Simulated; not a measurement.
# SiSbLi2, PBE: a self-consistent calculation at fixed positions

Program: an electronic-structure code (development build), plane waves with its own PAW datasets. The cell is a known structure type with other elements put in, then strained and with its atoms displaced. It was generated, and needn't be a real material.

## Input

Lengths are in Å, energies in eV and positions fractional. Keys for the starting density, mixing and convergence are left out.

```yaml
crystal:
  lattice:
    - [-0.030619, 3.192349, 3.14817]
    - [3.290408, -0.112932, 3.230483]
    - [3.169683, 3.153937, 0.007793]
  atoms:
    - { symbol: Si, position: [0.703239, 0.79296, 0.740991] }
    - { symbol: Sb, position: [0.01264, 0.948146, 0.003512] }
    - { symbol: Li, position: [0.277566, 0.309207, 0.157649] }
    - { symbol: Li, position: [0.597997, 0.455544, 0.437344] }
kpoints:
  mp_grid: { grid: [5, 5, 5], shift: [0.0, 0.0, 0.0] }
magnetization:
  spin_polarized: false
scf:
  occupations: { method: fermi_dirac }
  lower_state_search: "off"
hamiltonian:
  pseudopotentials: { kind: paw }
  xc: pbe
basis:
  ecutwfc: 420
```

## Result

- Free energy: -7529.0954 eV per cell, -1882.2738 eV per atom (its zero depends on the PAW datasets)
- Energy extrapolated to zero smearing: -7529.0647 eV per cell
- Valence electrons: 25
- k-points at the start of the run: 63
- Spin: not polarised

Electrons near each atom are the smooth valence density's integral over a sphere (radii in Å: Si 1.40, Sb 1.40, Li 1.40). The spheres may overlap, only waves up to 11 Å⁻¹ are summed, and the values aren't ionic charges.

| Atom | Electrons |
|---|---|
| Si 1 | 3.30 |
| Sb 2 | 13.27 |
| Li 3 | 2.90 |
| Li 4 | 2.84 |

Long-wave Fourier components of the smooth valence density, as its integral over the cell times exp(-iG·r), in electrons:

| h k l | d, Å | Re | Im |
|---|---|---|---|
| 0 1 0 | 3.839 | 7.69 | 2.59 |
| 1 0 0 | 3.710 | 7.76 | 0.04 |
| 1 1 1 | 3.665 | 8.05 | 2.51 |
| 0 0 1 | 3.654 | 9.44 | -1.03 |
| 0 1 1 | 3.242 | 7.33 | 3.96 |
| 1 0 1 | 3.226 | 8.25 | -2.63 |
| 1 1 0 | 3.184 | 7.94 | 2.61 |
| 1 -1 0 | 2.342 | 9.22 | -3.54 |
| 1 2 1 | 2.303 | 9.04 | 3.52 |
| 0 1 -1 | 2.292 | 9.07 | 0.76 |
| 2 1 1 | 2.241 | 9.76 | 0.01 |
| 1 0 -1 | 2.241 | 8.90 | -2.73 |
| 1 1 2 | 2.236 | 9.47 | 2.97 |
| 0 2 1 | 1.996 | 4.07 | 3.63 |

This state isn't known to be the ground state.
